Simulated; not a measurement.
# Ca2Cu4O6, PBE: a self-consistent calculation at fixed positions

Program: an electronic-structure code (development build), plane waves with its own PAW datasets. The cell matches entry 2002243 of the Crystallography Open Database, at 1.029 times its volume per atom.

## Input

Lengths are in Å, energies in eV and positions fractional. Keys for the starting density, mixing and convergence are left out.

```yaml
crystal:
  lattice:
    - [9.94541235, 0.0, 0.0]
    - [0.0, 4.14981165, 0.0]
    - [0.0, 0.0, 3.50361227]
  atoms:
    - { symbol: Ca, position: [0.25, 0.25, 0.3433] }
    - { symbol: Ca, position: [0.75, 0.75, 0.6567] }
    - { symbol: Cu, position: [0.084, 0.75, 0.8466], spin: 1.0 }
    - { symbol: Cu, position: [0.416, 0.75, 0.8466], spin: -1.0 }
    - { symbol: Cu, position: [0.584, 0.25, 0.1534], spin: 1.0 }
    - { symbol: Cu, position: [0.916, 0.25, 0.1534], spin: -1.0 }
    - { symbol: O, position: [0.079, 0.25, 0.871] }
    - { symbol: O, position: [0.421, 0.25, 0.871] }
    - { symbol: O, position: [0.579, 0.75, 0.129] }
    - { symbol: O, position: [0.921, 0.75, 0.129] }
    - { symbol: O, position: [0.25, 0.75, 0.585] }
    - { symbol: O, position: [0.75, 0.25, 0.415] }
kpoints:
  mp_grid: { grid: [2, 4, 5], shift: [0.5, 0.0, 0.5] }
magnetization:
  spin_polarized: true
scf:
  occupations: { method: fermi_dirac }
hamiltonian:
  pseudopotentials: { kind: paw }
  xc: pbe
basis:
  ecutwfc: 420
```

## Result

- Free energy: -33540.2852 eV per cell, -2795.0238 eV per atom (its zero depends on the PAW datasets)
- Energy extrapolated to zero smearing: -33540.2177 eV per cell
- Valence electrons: 132
- k-points at the start of the run: 9
- Spin: collinear
- Total spin moment of the cell: about 0.0 μB

Electrons near each atom are the smooth valence density's integral over a sphere (radii in Å: Ca 1.40, Cu 1.40, O 0.95). The spheres may overlap, only waves up to 11 Å⁻¹ are summed, and the values aren't ionic charges. The spin moments are the program's own, from other spheres that don't overlap.

| Atom | Electrons | Spin moment, μB |
|---|---|---|
| Ca 1 | 8.77 | 0.00 |
| Ca 2 | 8.77 | 0.00 |
| Cu 3 | 19.00 | 0.13 |
| Cu 4 | 19.00 | -0.13 |
| Cu 5 | 19.00 | 0.13 |
| Cu 6 | 19.00 | -0.13 |
| O 7 | 5.63 | 0.03 |
| O 8 | 5.63 | -0.03 |
| O 9 | 5.63 | 0.03 |
| O 10 | 5.63 | -0.03 |
| O 11 | 5.69 | 0.00 |
| O 12 | 5.69 | 0.00 |

Long-wave Fourier components of the smooth valence density, as its integral over the cell times exp(-iG·r), in electrons:

| h k l | d, Å | Re | Im |
|---|---|---|---|
| 2 0 0 | 4.973 | 18.9 | 0.00 |
| 1 1 0 | 3.830 | 18.9 | 0.00 |
| 1 -1 0 | 3.830 | -18.9 | 0.00 |
| 0 0 1 | 3.504 | 33.0 | 0.00 |
| 1 0 1 | 3.305 | 26.1 | 0.00 |
| 1 0 -1 | 3.305 | -26.1 | 0.00 |
| 2 0 1 | 2.864 | 35.9 | 0.00 |
| 2 0 -1 | 2.864 | 35.9 | 0.00 |
| 0 1 1 | 2.677 | -45.8 | 0.00 |
| 0 1 -1 | 2.677 | 45.8 | 0.00 |
| 3 1 0 | 2.590 | 39.7 | 0.00 |
| 3 -1 0 | 2.590 | -39.7 | 0.00 |
| 1 1 1 | 2.585 | 8.74 | 0.00 |
| 1 1 -1 | 2.585 | 8.74 | 0.00 |

This state isn't known to be the ground state.
